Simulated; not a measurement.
# TlCs2Re6Bi, r2SCAN: a self-consistent calculation at fixed positions

Program: an electronic-structure code (development build), plane waves with its own PAW datasets. The cell is a known structure type with other elements put in, at an estimated volume. It was generated, and needn't be a real material.

## Input

Lengths are in Å, energies in eV and positions fractional. Keys for the starting density, mixing and convergence are left out.

```yaml
crystal:
  lattice:
    - [0.0, 5.064212, 5.064212]
    - [5.064212, 0.0, 5.064212]
    - [5.064212, 5.064212, 0.0]
  atoms:
    - { symbol: Tl, position: [0.5, 0.5, 0.5] }
    - { symbol: Cs, position: [0.25, 0.25, 0.25] }
    - { symbol: Cs, position: [0.75, 0.75, 0.75] }
    - { symbol: Re, position: [0.77, 0.23, 0.23] }
    - { symbol: Re, position: [0.23, 0.77, 0.23] }
    - { symbol: Re, position: [0.23, 0.77, 0.77] }
    - { symbol: Re, position: [0.77, 0.23, 0.77] }
    - { symbol: Re, position: [0.23, 0.23, 0.77] }
    - { symbol: Re, position: [0.77, 0.77, 0.23] }
    - { symbol: Bi, position: [0.0, 0.0, 0.0] }
kpoints:
  mp_grid: { grid: [3, 3, 3], shift: [0.0, 0.0, 0.0] }
magnetization:
  spin_polarized: false
scf:
  occupations: { method: cold, width: 0.0134 }
  lower_state_search: "off"
hamiltonian:
  pseudopotentials: { kind: paw }
  xc: r2scan
basis:
  ecutwfc: 500
```

## Result

- Free energy: -100488.9175 eV per cell, -10048.8917 eV per atom (its zero depends on the PAW datasets)
- Energy extrapolated to zero smearing: -100488.9185 eV per cell
- Valence electrons: 136
- k-points at the start of the run: 4
- Spin: not polarised

Electrons near each atom are the smooth valence density's integral over a sphere (radii in Å: Tl 1.40, Cs 1.40, Re 1.40, Bi 1.40). The spheres may overlap, only waves up to 11 Å⁻¹ are summed, and the values aren't ionic charges.

| Atom | Electrons |
|---|---|
| Tl 1 | 11.73 |
| Cs 2 | 6.75 |
| Cs 3 | 6.75 |
| Re 4 | 13.49 |
| Re 5 | 13.49 |
| Re 6 | 13.49 |
| Re 7 | 13.49 |
| Re 8 | 13.49 |
| Re 9 | 13.49 |
| Bi 10 | 14.61 |

Long-wave Fourier components of the smooth valence density, as its integral over the cell times exp(-iG·r), in electrons:

| h k l | d, Å | Re | Im |
|---|---|---|---|
| 0 0 1 | 5.848 | 11.2 | 0.00 |
| 0 1 0 | 5.848 | 11.2 | 0.00 |
| 1 0 0 | 5.848 | 11.2 | 0.00 |
| 1 1 1 | 5.848 | 11.2 | 0.00 |
| 0 1 1 | 5.064 | 34.6 | 0.00 |
| 1 0 1 | 5.064 | 34.6 | 0.00 |
| 1 1 0 | 5.064 | 34.6 | 0.00 |
| 1 2 1 | 3.581 | 7.54 | 0.00 |
| 2 1 1 | 3.581 | 7.54 | 0.00 |
| 0 1 -1 | 3.581 | 7.54 | 0.00 |
| 1 0 -1 | 3.581 | 7.54 | 0.00 |
| 1 1 2 | 3.581 | 7.54 | 0.00 |
| 1 -1 0 | 3.581 | 7.54 | 0.00 |
| 0 1 2 | 3.054 | -1.12 | 0.00 |

This state isn't known to be the ground state.
